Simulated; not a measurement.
# Ge6Mo2, HSE06: a self-consistent calculation at fixed positions

Program: an electronic-structure code (development build), plane waves with its own PAW datasets. The cell is a known structure type with other elements put in, at an estimated volume. It was generated, and needn't be a real material.

## Input

Lengths are in Å, energies in eV and positions fractional. Keys for the starting density, mixing and convergence are left out.

```yaml
crystal:
  lattice:
    - [5.79664641, 0.0, 0.0]
    - [-2.89832271, 5.02004727, 0.0]
    - [0.0, 0.0, 4.63014488]
  atoms:
    - { symbol: Ge, position: [0.833, 0.666, 0.25] }
    - { symbol: Ge, position: [0.167, 0.833, 0.75] }
    - { symbol: Ge, position: [0.334, 0.167, 0.25] }
    - { symbol: Ge, position: [0.167, 0.334, 0.75] }
    - { symbol: Ge, position: [0.833, 0.167, 0.25] }
    - { symbol: Ge, position: [0.666, 0.833, 0.75] }
    - { symbol: Mo, position: [0.3333, 0.6667, 0.25] }
    - { symbol: Mo, position: [0.6666, 0.3333, 0.75] }
kpoints:
  mp_grid: { grid: [2, 2, 2], shift: [0, 0, 0] }
magnetization:
  spin_polarized: false
scf:
  occupations: { method: fermi_dirac, width: 0.0812 }
hamiltonian:
  pseudopotentials: { kind: paw }
  xc: hse06
basis:
  ecutwfc: 420
```

## Result

The hybrid ran on the mesh above. Its free energy and density were then corrected to a 4×4×4 mesh, by adding the change that a PBE run showed between the two meshes.

- Free energy: -35685.9891 eV per cell, -4460.7486 eV per atom (its zero depends on the PAW datasets)
- Valence electrons: 112
- k-points at the start of the run: 6
- Spin: not polarised

Electrons near each atom are the smooth valence density's integral over a sphere (radii in Å: Ge 1.40, Mo 1.40). The spheres may overlap, only waves up to 11 Å⁻¹ are summed, and the values aren't ionic charges.

| Atom | Electrons |
|---|---|
| Ge 1 | 12.89 |
| Ge 2 | 12.89 |
| Ge 3 | 12.89 |
| Ge 4 | 12.89 |
| Ge 5 | 12.89 |
| Ge 6 | 12.89 |
| Mo 7 | 12.52 |
| Mo 8 | 12.52 |

Long-wave Fourier components of the smooth valence density, as its integral over the cell times exp(-iG·r), in electrons:

| h k l | d, Å | Re | Im |
|---|---|---|---|
| 0 1 0 | 5.020 | 0.64 | 0.00 |
| 1 0 0 | 5.020 | 0.63 | 0.00 |
| 1 -1 0 | 5.020 | 0.63 | 0.00 |
| 0 1 1 | 3.404 | -2.91 | 0.00 |
| 0 1 -1 | 3.404 | 2.91 | 0.00 |
| 1 0 1 | 3.404 | 2.92 | 0.00 |
| 1 0 -1 | 3.404 | -2.92 | 0.00 |
| 1 -1 1 | 3.404 | -2.92 | 0.00 |
| 1 -1 -1 | 3.404 | 2.92 | 0.00 |
| 1 -2 0 | 2.898 | -4.06 | 0.00 |
| 1 1 0 | 2.898 | -4.06 | 0.00 |
| 2 -1 0 | 2.898 | -4.06 | 0.01 |
| 0 2 0 | 2.510 | -32.1 | 0.00 |
| 2 0 0 | 2.510 | -32.1 | 0.00 |

This state isn't known to be the ground state.
